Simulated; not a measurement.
# Ba2Br2F2, PBE: a self-consistent calculation at fixed positions

Program: an electronic-structure code (development build), plane waves with its own PAW datasets. The cell is strained, with displaced atoms. It was generated, and needn't be a real material.

## Input

Lengths are in Å, energies in eV and positions fractional. Keys for the starting density, mixing and convergence are left out.

```yaml
crystal:
  lattice:
    - [4.549918, 0.012434, 0.000172]
    - [0.012434, 4.58269, -0.006973]
    - [0.000284, -0.01151, 7.512045]
  atoms:
    - { symbol: Ba, position: [0.222566, 0.24642, 0.185715] }
    - { symbol: Ba, position: [0.639732, 0.677155, 0.82529] }
    - { symbol: Br, position: [0.194902, 0.260965, 0.666154] }
    - { symbol: Br, position: [0.827286, 0.768373, 0.403393] }
    - { symbol: F, position: [0.727381, 0.162475, 0.97034] }
    - { symbol: F, position: [0.238313, 0.776536, 0.069586] }
kpoints:
  mp_grid: { grid: [4, 4, 3], shift: [0.0, 0.5, 0.5] }
magnetization:
  spin_polarized: false
scf:
  occupations: { method: fermi_dirac }
  lower_state_search: "off"
hamiltonian:
  pseudopotentials: { kind: paw }
  xc: pbe
basis:
  ecutwfc: 420
```

## Result

- Free energy: -19094.1714 eV per cell, -3182.3619 eV per atom (its zero depends on the PAW datasets)
- Energy extrapolated to zero smearing: -19094.1714 eV per cell
- Valence electrons: 48
- k-points at the start of the run: 24
- Spin: not polarised

Electrons near each atom are the smooth valence density's integral over a sphere (radii in Å: Ba 1.40, Br 1.40, F 0.96). The spheres may overlap, only waves up to 11 Å⁻¹ are summed, and the values aren't ionic charges.

| Atom | Electrons |
|---|---|
| Ba 1 | 7.38 |
| Ba 2 | 7.38 |
| Br 3 | 6.13 |
| Br 4 | 6.11 |
| F 5 | 6.70 |
| F 6 | 6.73 |

Long-wave Fourier components of the smooth valence density, as its integral over the cell times exp(-iG·r), in electrons:

| h k l | d, Å | Re | Im |
|---|---|---|---|
| 0 0 1 | 7.512 | 11.5 | -0.03 |
| 0 1 0 | 4.583 | 2.18 | 0.25 |
| 1 0 0 | 4.550 | 0.72 | -1.59 |
| 0 1 -1 | 3.917 | 1.91 | 1.56 |
| 0 1 1 | 3.907 | 3.95 | -3.44 |
| 1 0 1 | 3.892 | -10.1 | -4.79 |
| 1 0 -1 | 3.892 | 2.24 | 3.09 |
| 0 0 2 | 3.756 | 2.80 | -1.71 |
| 1 1 0 | 3.238 | -1.22 | -0.20 |
| 1 -1 0 | 3.220 | 2.86 | 2.58 |
| 1 1 -1 | 2.975 | 7.62 | 1.12 |
| 1 1 1 | 2.971 | 13.4 | -0.34 |
| 1 -1 1 | 2.962 | -13.2 | 3.73 |
| 1 -1 -1 | 2.957 | -7.71 | -0.13 |

This state isn't known to be the ground state.
